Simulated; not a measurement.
# La4Ni2O8, r2SCAN +U: a self-consistent calculation at fixed positions

Program: an electronic-structure code (development build), plane waves with its own PAW datasets. The cell is a known structure type with other elements put in, at an estimated volume. It was generated, and needn't be a real material.

## Input

Lengths are in Å, energies in eV and positions fractional. Keys for the starting density, mixing and convergence are left out.

```yaml
crystal:
  lattice:
    - [-5.411283, 0.0, 0.0]
    - [0.0, -5.585311, 0.0]
    - [2.705642, 0.0, 6.118008]
  atoms:
    - { symbol: La, position: [0.3621, 0.015, 0.7242] }
    - { symbol: La, position: [0.8621, 0.485, 0.7242] }
    - { symbol: La, position: [0.6379, 0.985, 0.2758] }
    - { symbol: La, position: [0.1379, 0.515, 0.2758] }
    - { symbol: Ni, position: [0.0, 0.0, 0.0] }
    - { symbol: Ni, position: [0.5, 0.5, 0.0] }
    - { symbol: O, position: [0.7314, 0.75, 0.9628] }
    - { symbol: O, position: [0.7686, 0.25, 0.0372] }
    - { symbol: O, position: [0.2686, 0.25, 0.0372] }
    - { symbol: O, position: [0.2314, 0.75, 0.9628] }
    - { symbol: O, position: [0.179, 0.921, 0.358] }
    - { symbol: O, position: [0.679, 0.579, 0.358] }
    - { symbol: O, position: [0.821, 0.079, 0.642] }
    - { symbol: O, position: [0.321, 0.421, 0.642] }
kpoints:
  mp_grid: { grid: [4, 3, 3], shift: [0.5, 0.0, 0.5] }
magnetization:
  spin_polarized: false
scf:
  occupations: { method: fermi_dirac }
  lower_state_search: "off"
hamiltonian:
  pseudopotentials: { kind: paw }
  xc: r2scan
  hubbard:
    projectors: all-electron-ortho-atomic
    sites: [{ species: Ni, l: d, u_eff: 4.89 }]
basis:
  ecutwfc: 500
```

## Result

- Free energy: -41312.7041 eV per cell, -2950.9074 eV per atom (its zero depends on the PAW datasets)
- Energy extrapolated to zero smearing: -41312.6915 eV per cell
- Valence electrons: 128
- k-points at the start of the run: 12
- Spin: not polarised

Electrons near each atom are the smooth valence density's integral over a sphere (radii in Å: La 1.40, Ni 1.38, O 0.95). The spheres may overlap, only waves up to 11 Å⁻¹ are summed, and the values aren't ionic charges.

| Atom | Electrons |
|---|---|
| La 1 | 8.31 |
| La 2 | 8.31 |
| La 3 | 8.31 |
| La 4 | 8.31 |
| Ni 5 | 18.14 |
| Ni 6 | 18.14 |
| O 7 | 5.78 |
| O 8 | 5.78 |
| O 9 | 5.78 |
| O 10 | 5.78 |
| O 11 | 5.71 |
| O 12 | 5.71 |
| O 13 | 5.71 |
| O 14 | 5.71 |

Eigenvalues of the Hubbard occupation matrices (for one spin):

- Ni 5 3d: 0.28 0.97 0.99 0.99 0.99
- Ni 6 3d: 0.28 0.97 0.99 0.99 0.99

Long-wave Fourier components of the smooth valence density, as its integral over the cell times exp(-iG·r), in electrons:

| h k l | d, Å | Re | Im |
|---|---|---|---|
| 0 0 1 | 6.118 | 35.6 | 0.00 |
| 0 1 1 | 4.125 | 5.34 | 0.00 |
| 0 1 -1 | 4.125 | -5.34 | 0.00 |
| 1 1 0 | 3.704 | 23.1 | 0.00 |
| 1 1 -1 | 3.704 | 23.1 | 0.00 |
| 1 -1 0 | 3.704 | 23.1 | 0.00 |
| 1 -1 -1 | 3.704 | 23.1 | 0.00 |
| 0 0 2 | 3.059 | 23.8 | 0.00 |
| 1 1 1 | 2.814 | 23.5 | 0.00 |
| 1 1 -2 | 2.814 | 23.5 | 0.00 |
| 1 -1 1 | 2.814 | 23.5 | 0.00 |
| 1 -1 -2 | 2.814 | 23.5 | 0.00 |
| 0 2 0 | 2.793 | 32.5 | 0.00 |
| 2 0 -1 | 2.706 | 39.5 | 0.00 |

This state isn't known to be the ground state.
